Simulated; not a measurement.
# Ga, r2SCAN: a self-consistent calculation at fixed positions

Program: an electronic-structure code (development build), plane waves with its own PAW datasets. The system is an isolated atom, molecule or cluster in a periodic box.

## Input

Lengths are in Å, energies in eV and positions fractional. Keys for the starting density, mixing and convergence are left out.

```yaml
crystal:
  lattice:
    - [9.959979, 0.0, 0.0]
    - [0.0, 11.234938, 0.0]
    - [0.0, 0.0, 9.561798]
  atoms:
    - { symbol: Ga, position: [0.74067, 0.757984, 0.346748] }
kpoints:
  mp_grid: { grid: [1, 1, 1], shift: [0.0, 0.0, 0.0] }
magnetization:
  spin_polarized: false
scf:
  occupations: { method: fermi_dirac, width: 0.0367 }
  lower_state_search: "off"
hamiltonian:
  pseudopotentials: { kind: paw }
  xc: r2scan
basis:
  ecutwfc: 500
```

## Result

- Free energy: -3786.9639 eV per cell, -3786.9639 eV per atom (its zero depends on the PAW datasets)
- Energy extrapolated to zero smearing: -3786.9144 eV per cell
- Valence electrons: 13
- k-points at the start of the run: 1
- Spin: not polarised

Electrons near each atom are the smooth valence density's integral over a sphere (radii in Å: Ga 1.40). The spheres may overlap, only waves up to 11 Å⁻¹ are summed, and the values aren't ionic charges.

| Atom | Electrons |
|---|---|
| Ga 1 | 11.49 |

Long-wave Fourier components of the smooth valence density, as its integral over the cell times exp(-iG·r), in electrons:

| h k l | d, Å | Re | Im |
|---|---|---|---|
| 0 1 0 | 11.235 | 0.63 | 12.5 |
| 1 0 0 | 9.960 | -0.73 | 12.4 |
| 0 0 1 | 9.562 | -7.05 | -10.1 |
| 1 1 0 | 7.453 | -12.0 | -0.10 |
| 1 -1 0 | 7.453 | 11.9 | 1.30 |
| 0 1 1 | 7.282 | 9.45 | -7.30 |
| 0 1 -1 | 7.282 | -10.1 | -6.32 |
| 1 0 1 | 6.898 | 10.1 | -6.18 |
| 1 0 -1 | 6.898 | -9.30 | -7.31 |
| 1 1 1 | 5.878 | 6.48 | 9.48 |
| 1 1 -1 | 5.878 | 6.64 | -9.37 |
| 1 -1 1 | 5.878 | -5.50 | -10.1 |
| 1 -1 -1 | 5.878 | -7.54 | 8.66 |
| 0 2 0 | 5.617 | -11.3 | 1.14 |

This state isn't known to be the ground state.
